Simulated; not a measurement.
# La8F8O8Sb, PBEsol: a self-consistent calculation at fixed positions

Program: an electronic-structure code (development build), plane waves with its own PAW datasets. The cell is a crystal's, with a point defect. It was generated, and needn't be a real material.

## Input

Lengths are in Å, energies in eV and positions fractional. Keys for the starting density, mixing and convergence are left out.

```yaml
crystal:
  lattice:
    - [4.059538, 7.20919, 0.056163]
    - [-4.183112, 7.280535, -0.006934]
    - [2.102829, 1.213273, 6.950039]
  atoms:
    - { symbol: La, position: [0.260958, 0.115705, 0.726261] }
    - { symbol: La, position: [0.278779, 0.604655, 0.721565] }
    - { symbol: La, position: [0.779838, 0.10462, 0.733336] }
    - { symbol: La, position: [0.762825, 0.614688, 0.707548] }
    - { symbol: La, position: [0.242846, 0.377606, 0.269256] }
    - { symbol: La, position: [0.228428, 0.88402, 0.282194] }
    - { symbol: La, position: [0.742823, 0.382682, 0.270706] }
    - { symbol: La, position: [0.743261, 0.876063, 0.275372] }
    - { symbol: F, position: [0.119002, 0.193729, 0.112435] }
    - { symbol: F, position: [0.116819, 0.693744, 0.132285] }
    - { symbol: F, position: [0.635555, 0.178297, 0.12372] }
    - { symbol: F, position: [0.615058, 0.690511, 0.114049] }
    - { symbol: F, position: [0.348634, 0.315183, 0.896135] }
    - { symbol: F, position: [0.373854, 0.828015, 0.912589] }
    - { symbol: F, position: [0.871428, 0.323243, 0.887063] }
    - { symbol: F, position: [0.861384, 0.811072, 0.893005] }
    - { symbol: O, position: [0.383343, 0.057689, 0.358956] }
    - { symbol: O, position: [0.388135, 0.567806, 0.379316] }
    - { symbol: O, position: [0.886522, 0.059598, 0.379076] }
    - { symbol: O, position: [0.877282, 0.568389, 0.360981] }
    - { symbol: O, position: [0.12651, 0.425078, 0.607392] }
    - { symbol: O, position: [0.109115, 0.954814, 0.627576] }
    - { symbol: O, position: [0.610487, 0.441738, 0.644194] }
    - { symbol: O, position: [0.609881, 0.951695, 0.631151] }
    - { symbol: Sb, position: [0.038772, 0.409875, 0.044067] }
kpoints:
  mp_grid: { grid: [3, 3, 3], shift: [0.5, 0.5, 0.0] }
magnetization:
  spin_polarized: false
scf:
  occupations: { method: fermi_dirac }
  lower_state_search: "off"
hamiltonian:
  pseudopotentials: { kind: paw }
  xc: pbesol
basis:
  ecutwfc: 420
```

## Result

- Free energy: -66624.4505 eV per cell, -2664.9780 eV per atom (its zero depends on the PAW datasets)
- Energy extrapolated to zero smearing: -66624.3536 eV per cell
- Valence electrons: 207
- k-points at the start of the run: 14
- Spin: not polarised

Electrons near each atom are the smooth valence density's integral over a sphere (radii in Å: La 1.40, F 0.96, O 0.95, Sb 1.40). The spheres may overlap, only waves up to 11 Å⁻¹ are summed, and the values aren't ionic charges.

| Atom | Electrons |
|---|---|
| La 1 | 8.33 |
| La 2 | 8.20 |
| La 3 | 8.22 |
| La 4 | 8.17 |
| La 5 | 8.44 |
| La 6 | 8.24 |
| La 7 | 8.38 |
| La 8 | 8.18 |
| F 9 | 6.92 |
| F 10 | 6.69 |
| F 11 | 6.68 |
| F 12 | 6.68 |
| F 13 | 6.74 |
| F 14 | 6.68 |
| F 15 | 6.71 |
| F 16 | 6.68 |
| O 17 | 5.61 |
| O 18 | 5.62 |
| O 19 | 5.63 |
| O 20 | 5.69 |
| O 21 | 5.62 |
| O 22 | 5.67 |
| O 23 | 5.64 |
| O 24 | 5.62 |
| Sb 25 | 14.42 |

Long-wave Fourier components of the smooth valence density, as the integral over the cell of the density times exp(-iG·r), in electrons:

| h k l | d, Å | Re | Im |
|---|---|---|---|
| 1 1 0 | 7.128 | -14.2 | -6.45 |
| 0 1 0 | 7.099 | -10.1 | -7.70 |
| 0 0 1 | 6.929 | 10.3 | -6.52 |
| 1 0 0 | 6.694 | 13.9 | -3.11 |
| 1 0 1 | 5.915 | 10.1 | -6.64 |
| 1 1 1 | 5.481 | -13.0 | -1.56 |
| 0 1 -1 | 5.477 | -10.2 | -9.88 |
| 1 1 -1 | 4.577 | -12.6 | -7.59 |
| 0 1 1 | 4.564 | -8.13 | -3.36 |
| 1 2 0 | 4.198 | 7.18 | 10.1 |
| 1 0 -1 | 4.163 | 10.9 | 1.67 |
| 2 1 1 | 3.978 | -11.1 | 5.13 |
| 1 -1 1 | 3.966 | -8.96 | 13.6 |
| 2 1 0 | 3.948 | -10.4 | 1.23 |

This state isn't known to be the ground state.
